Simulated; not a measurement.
# Ir6Sb6Ca3, PBE: a self-consistent calculation at fixed positions

Program: an electronic-structure code (development build), plane waves with its own PAW datasets. The cell is a known structure type with other elements put in, then strained and with its atoms displaced. It was generated, and needn't be a real material.

## Input

Lengths are in Å, energies in eV and positions fractional. Keys for the starting density, mixing and convergence are left out.

```yaml
crystal:
  lattice:
    - [6.825426, -0.13893, 0.019994]
    - [-3.53303, 6.317713, -0.188406]
    - [0.021267, -0.21913, 7.332935]
  atoms:
    - { symbol: Ir, position: [0.144456, 0.011192, 0.184486] }
    - { symbol: Ir, position: [0.984449, 0.120859, 0.819311] }
    - { symbol: Ir, position: [0.852006, 0.862036, 0.508257] }
    - { symbol: Ir, position: [0.516456, 0.995673, 0.649512] }
    - { symbol: Ir, position: [0.986448, 0.50969, 0.334712] }
    - { symbol: Ir, position: [0.466044, 0.459805, 0.999404] }
    - { symbol: Sb, position: [0.22678, 0.883436, 0.47528] }
    - { symbol: Sb, position: [0.125114, 0.322416, 0.11758] }
    - { symbol: Sb, position: [0.699028, 0.771514, 0.784082] }
    - { symbol: Sb, position: [0.900542, 0.231493, 0.536638] }
    - { symbol: Sb, position: [0.34916, 0.10135, 0.865374] }
    - { symbol: Sb, position: [0.763412, 0.676274, 0.217064] }
    - { symbol: Ca, position: [0.58968, 0.985023, 0.166917] }
    - { symbol: Ca, position: [0.01067, 0.596929, 0.824543] }
    - { symbol: Ca, position: [0.403071, 0.395896, 0.503183] }
kpoints:
  mp_grid: { grid: [3, 3, 3], shift: [0.5, 0.5, 0.0] }
magnetization:
  spin_polarized: false
scf:
  occupations: { method: fermi_dirac }
  lower_state_search: "off"
hamiltonian:
  pseudopotentials: { kind: paw }
  xc: pbe
basis:
  ecutwfc: 420
```

## Result

- Free energy: -115965.1818 eV per cell, -7731.0121 eV per atom (its zero depends on the PAW datasets)
- Energy extrapolated to zero smearing: -115965.1260 eV per cell
- Valence electrons: 222
- k-points at the start of the run: 14
- Spin: not polarised

Electrons near each atom are the smooth valence density's integral over a sphere (radii in Å: Ir 1.40, Sb 1.40, Ca 1.40). The spheres may overlap, only waves up to 11 Å⁻¹ are summed, and the values aren't ionic charges.

| Atom | Electrons |
|---|---|
| Ir 1 | 16.27 |
| Ir 2 | 16.54 |
| Ir 3 | 16.67 |
| Ir 4 | 16.81 |
| Ir 5 | 16.30 |
| Ir 6 | 16.58 |
| Sb 7 | 14.09 |
| Sb 8 | 14.00 |
| Sb 9 | 13.94 |
| Sb 10 | 13.78 |
| Sb 11 | 13.77 |
| Sb 12 | 13.78 |
| Ca 13 | 8.46 |
| Ca 14 | 8.45 |
| Ca 15 | 8.46 |

Long-wave Fourier components of the smooth valence density, as its integral over the cell times exp(-iG·r), in electrons:

| h k l | d, Å | Re | Im |
|---|---|---|---|
| 0 0 1 | 7.324 | -6.59 | 2.19 |
| 0 1 0 | 6.236 | 27.5 | -1.04 |
| 1 -1 0 | 6.087 | 28.0 | -0.47 |
| 1 0 0 | 5.888 | 23.4 | 0.70 |
| 0 1 -1 | 4.891 | -20.4 | -40.4 |
| 1 -1 1 | 4.757 | 15.3 | -1.80 |
| 1 0 -1 | 4.644 | -5.82 | 3.25 |
| 0 1 1 | 4.617 | -9.53 | 7.58 |
| 1 -1 -1 | 4.609 | 40.7 | 1.17 |
| 1 0 1 | 4.536 | -23.4 | -34.1 |
| 0 0 2 | 3.662 | -2.04 | -3.70 |
| 1 -2 0 | 3.614 | -28.4 | -12.7 |
| 1 1 0 | 3.490 | -31.8 | -12.5 |
| 2 -1 0 | 3.411 | -26.8 | 21.7 |

This state isn't known to be the ground state.
